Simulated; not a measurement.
# Nb2O6Ba2, PBE: a self-consistent calculation at fixed positions

Program: an electronic-structure code (development build), plane waves with its own PAW datasets. The cell is a known structure type with other elements put in, at an estimated volume. It was generated, and needn't be a real material.

## Input

Lengths are in Å, energies in eV and positions fractional. Keys for the starting density, mixing and convergence are left out.

```yaml
crystal:
  lattice:
    - [0.0, 4.13033261, 4.13033261]
    - [4.13033261, 0.0, 4.13033261]
    - [4.13033261, 4.13033261, 0.0]
  atoms:
    - { symbol: Nb, position: [0.0, 0.0, 0.0], spin: 1.0 }
    - { symbol: Nb, position: [0.5, 0.5, 0.5], spin: -1.0 }
    - { symbol: O, position: [0.75, 0.25, 0.25] }
    - { symbol: O, position: [0.25, 0.75, 0.75] }
    - { symbol: O, position: [0.25, 0.75, 0.25] }
    - { symbol: O, position: [0.75, 0.25, 0.75] }
    - { symbol: O, position: [0.25, 0.25, 0.75] }
    - { symbol: O, position: [0.75, 0.75, 0.25] }
    - { symbol: Ba, position: [0.25, 0.25, 0.25] }
    - { symbol: Ba, position: [0.75, 0.75, 0.75] }
kpoints:
  mp_grid: { grid: [4, 4, 4], shift: [0.0, 0.0, 0.0] }
magnetization:
  spin_polarized: true
scf:
  occupations: { method: fermi_dirac }
hamiltonian:
  pseudopotentials: { kind: paw }
  xc: pbe
basis:
  ecutwfc: 420
```

## Result

- Free energy: -24421.9080 eV per cell, -2442.1908 eV per atom (its zero depends on the PAW datasets)
- Energy extrapolated to zero smearing: -24421.8660 eV per cell
- Valence electrons: 82
- k-points at the start of the run: 8
- Spin: collinear, with every site's spin moment under 0.01 μB

Electrons near each atom are the smooth valence density's integral over a sphere (radii in Å: Nb 1.40, O 0.95, Ba 1.40). The spheres may overlap, only waves up to 11 Å⁻¹ are summed, and the values aren't ionic charges.

| Atom | Electrons |
|---|---|
| Nb 1 | 11.75 |
| Nb 2 | 11.75 |
| O 3 | 5.71 |
| O 4 | 5.71 |
| O 5 | 5.71 |
| O 6 | 5.71 |
| O 7 | 5.71 |
| O 8 | 5.71 |
| Ba 9 | 7.40 |
| Ba 10 | 7.40 |

Long-wave Fourier components of the smooth valence density, as its integral over the cell times exp(-iG·r), in electrons:

| h k l | d, Å | Re | Im |
|---|---|---|---|
| 0 1 1 | 4.130 | 17.2 | 0.00 |
| 1 0 1 | 4.130 | 17.2 | 0.00 |
| 1 1 0 | 4.130 | 17.2 | 0.00 |
| 0 1 -1 | 2.921 | 10.6 | 0.00 |
| 1 0 -1 | 2.921 | 10.6 | 0.00 |
| 1 1 2 | 2.921 | 10.6 | 0.00 |
| 1 2 1 | 2.921 | 10.6 | 0.00 |
| 1 -1 0 | 2.921 | 10.6 | 0.00 |
| 2 1 1 | 2.921 | 10.6 | 0.00 |
| 0 0 2 | 2.385 | -16.4 | 0.00 |
| 0 2 0 | 2.385 | -16.4 | 0.00 |
| 2 0 0 | 2.385 | -16.4 | 0.00 |
| 2 2 2 | 2.385 | -16.4 | 0.00 |
| 0 2 2 | 2.065 | 29.1 | 0.00 |

This state isn't known to be the ground state.
